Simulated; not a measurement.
# O3HgN, PBE: a self-consistent calculation at fixed positions

Program: an electronic-structure code (development build), plane waves with its own PAW datasets. The cell is a known structure type with other elements put in, then strained and with its atoms displaced. It was generated, and needn't be a real material.

## Input

Lengths are in Å, energies in eV and positions fractional. Keys for the starting density, mixing and convergence are left out.

```yaml
crystal:
  lattice:
    - [2.689039, 1.478323, 2.981007]
    - [-2.882201, 1.607981, 3.089613]
    - [0.015706, -3.169566, 3.079446]
  atoms:
    - { symbol: O, position: [0.556501, 0.150346, 0.564112] }
    - { symbol: O, position: [0.535776, 0.588854, 0.165806] }
    - { symbol: O, position: [0.162832, 0.550968, 0.550905] }
    - { symbol: Hg, position: [0.976733, 0.004715, 0.004626] }
    - { symbol: "N", position: [0.432035, 0.419936, 0.430015] }
kpoints:
  mp_grid: { grid: [5, 4, 4], shift: [0.0, 0.0, 0.5] }
magnetization:
  spin_polarized: false
scf:
  occupations: { method: fermi_dirac }
  lower_state_search: "off"
hamiltonian:
  pseudopotentials: { kind: paw }
  xc: pbe
basis:
  ecutwfc: 420
```

## Result

- Free energy: -15892.6217 eV per cell, -3178.5243 eV per atom (its zero depends on the PAW datasets)
- Energy extrapolated to zero smearing: -15892.5910 eV per cell
- Valence electrons: 43
- k-points at the start of the run: 40
- Spin: not polarised

Electrons near each atom are the smooth valence density's integral over a sphere (radii in Å: O 0.95, Hg 1.40, N 1.02). The spheres may overlap, only waves up to 11 Å⁻¹ are summed, and the values aren't ionic charges.

| Atom | Electrons |
|---|---|
| O 1 | 5.81 |
| O 2 | 5.87 |
| O 3 | 5.97 |
| Hg 4 | 18.30 |
| N 5 | 6.53 |

Long-wave Fourier components of the smooth valence density, as the integral over the cell of the density times exp(-iG·r), in electrons:

| h k l | d, Å | Re | Im |
|---|---|---|---|
| 0 1 0 | 4.359 | 6.09 | -2.06 |
| 0 0 1 | 4.220 | 5.14 | -2.80 |
| 1 0 0 | 4.104 | 4.76 | -0.70 |
| 0 1 1 | 3.348 | 18.3 | 8.15 |
| 1 0 1 | 3.300 | 16.3 | 9.76 |
| 1 1 0 | 3.248 | 16.1 | 9.66 |
| 1 1 1 | 3.048 | 9.95 | -14.9 |
| 0 1 -1 | 2.791 | 11.2 | 0.39 |
| 1 -1 0 | 2.782 | 11.4 | 3.57 |
| 1 0 -1 | 2.680 | 11.8 | 1.79 |
| 1 -1 1 | 2.349 | 15.8 | -4.15 |
| 1 -1 -1 | 2.297 | 13.3 | 8.04 |
| 1 1 -1 | 2.269 | 14.7 | -4.43 |
| 0 2 0 | 2.179 | 13.1 | -6.91 |

This state isn't known to be the ground state.
